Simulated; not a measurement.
# F3Mo, a composed functional: a self-consistent calculation at fixed positions

Program: an electronic-structure code (development build), plane waves with its own PAW datasets. The cell matches entry 2311072 of the Crystallography Open Database, at 1.013 times its volume per atom.

## Input

Lengths are in Å, energies in eV and positions fractional. Keys for the starting density, mixing and convergence are left out.

```yaml
crystal:
  lattice:
    - [3.915862, 0.0, 0.0]
    - [0.0, 3.915862, 0.0]
    - [0.0, 0.0, 3.915862]
  atoms:
    - { symbol: F, position: [0.5, 0.0, 0.0] }
    - { symbol: F, position: [0.0, 0.5, 0.0] }
    - { symbol: F, position: [0.0, 0.0, 0.5] }
    - { symbol: Mo, position: [0.0, 0.0, 0.0], spin: 2.0 }
kpoints:
  mp_grid: { grid: [5, 5, 5], shift: [0, 0, 0] }
magnetization:
  spin_polarized: true
scf:
  occupations: { method: fermi_dirac }
hamiltonian:
  pseudopotentials: { kind: paw }
  xc:
    exchange: pbe
    correlation: pbe
    exx: { coeff: 0.465, omega: 0.277 }
basis:
  ecutwfc: 420
```

## Result

- Free energy: -7385.5355 eV per cell, -1846.3839 eV per atom (its zero depends on the PAW datasets)
- Energy extrapolated to zero smearing: -7385.5355 eV per cell
- Valence electrons: 35
- k-points at the start of the run: 10
- Spin: collinear
- Total spin moment of the cell: about 3.0 μB

Electrons near each atom are the smooth valence density's integral over a sphere (radii in Å: F 0.96, Mo 1.40). The spheres may overlap, only waves up to 11 Å⁻¹ are summed, and the values aren't ionic charges. The spin moments are the program's own, from other spheres that don't overlap.

| Atom | Electrons | Spin moment, μB |
|---|---|---|
| F 1 | 6.90 | 0.08 |
| F 2 | 6.90 | 0.08 |
| F 3 | 6.90 | 0.08 |
| Mo 4 | 13.24 | 1.64 |

Long-wave Fourier components of the smooth valence density, as the integral over the cell of the density times exp(-iG·r), in electrons:

| h k l | d, Å | Re | Im |
|---|---|---|---|
| 0 0 1 | 3.916 | 15.5 | 0.00 |
| 0 1 0 | 3.916 | 15.5 | 0.00 |
| 1 0 0 | 3.916 | 15.5 | 0.00 |
| 0 1 1 | 2.769 | 1.74 | 0.00 |
| 0 1 -1 | 2.769 | 1.74 | 0.00 |
| 1 0 1 | 2.769 | 1.74 | 0.00 |
| 1 0 -1 | 2.769 | 1.74 | 0.00 |
| 1 1 0 | 2.769 | 1.74 | 0.00 |
| 1 -1 0 | 2.769 | 1.74 | 0.00 |
| 1 1 1 | 2.261 | -8.15 | 0.00 |
| 1 1 -1 | 2.261 | -8.15 | 0.00 |
| 1 -1 1 | 2.261 | -8.15 | 0.00 |
| 1 -1 -1 | 2.261 | -8.15 | 0.00 |
| 0 0 2 | 1.958 | 16.1 | 0.00 |

This state isn't known to be the ground state.
